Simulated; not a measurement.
# GaAg, PBE: a self-consistent calculation at fixed positions

Program: an electronic-structure code (development build), plane waves with its own PAW datasets. The cell matches entry 1509342 of the Crystallography Open Database, at 1.007 times its volume per atom.

## Input

Lengths are in Å, energies in eV and positions fractional. Keys for the starting density, mixing and convergence are left out.

```yaml
crystal:
  lattice:
    - [3.178825, 0.0, 0.0]
    - [0.0, 3.178825, 0.0]
    - [0.0, 0.0, 3.178825]
  atoms:
    - { symbol: Ga, position: [0.5, 0.5, 0.5] }
    - { symbol: Ag, position: [0.0, 0.0, 0.0] }
kpoints:
  mp_grid: { grid: [6, 6, 6], shift: [0.0, 0.0, 0.0] }
magnetization:
  spin_polarized: false
scf:
  occupations: { method: fermi_dirac }
  lower_state_search: "off"
hamiltonian:
  pseudopotentials: { kind: paw }
  xc: pbe
basis:
  ecutwfc: 420
```

## Result

- Free energy: -11373.3685 eV per cell, -5686.6843 eV per atom (its zero depends on the PAW datasets)
- Energy extrapolated to zero smearing: -11373.3514 eV per cell
- Valence electrons: 32
- k-points at the start of the run: 20
- Spin: not polarised

Electrons near each atom are the smooth valence density's integral over a sphere (radii in Å: Ga 1.40, Ag 1.40). The spheres may overlap, only waves up to 11 Å⁻¹ are summed, and the values aren't ionic charges.

| Atom | Electrons |
|---|---|
| Ga 1 | 12.10 |
| Ag 2 | 18.20 |

Long-wave Fourier components of the smooth valence density, as its integral over the cell times exp(-iG·r), in electrons:

| h k l | d, Å | Re | Im |
|---|---|---|---|
| 0 0 1 | 3.179 | 3.78 | 0.00 |
| 0 1 0 | 3.179 | 3.78 | 0.00 |
| 1 0 0 | 3.179 | 3.78 | 0.00 |
| 0 1 1 | 2.248 | 17.2 | 0.00 |
| 0 1 -1 | 2.248 | 17.2 | 0.00 |
| 1 0 1 | 2.248 | 17.2 | 0.00 |
| 1 0 -1 | 2.248 | 17.2 | 0.00 |
| 1 1 0 | 2.248 | 17.2 | 0.00 |
| 1 -1 0 | 2.248 | 17.2 | 0.00 |
| 1 1 1 | 1.835 | 0.89 | 0.00 |
| 1 1 -1 | 1.835 | 0.89 | 0.00 |
| 1 -1 1 | 1.835 | 0.89 | 0.00 |
| 1 -1 -1 | 1.835 | 0.89 | 0.00 |
| 0 0 2 | 1.589 | 11.4 | 0.00 |

This state isn't known to be the ground state.
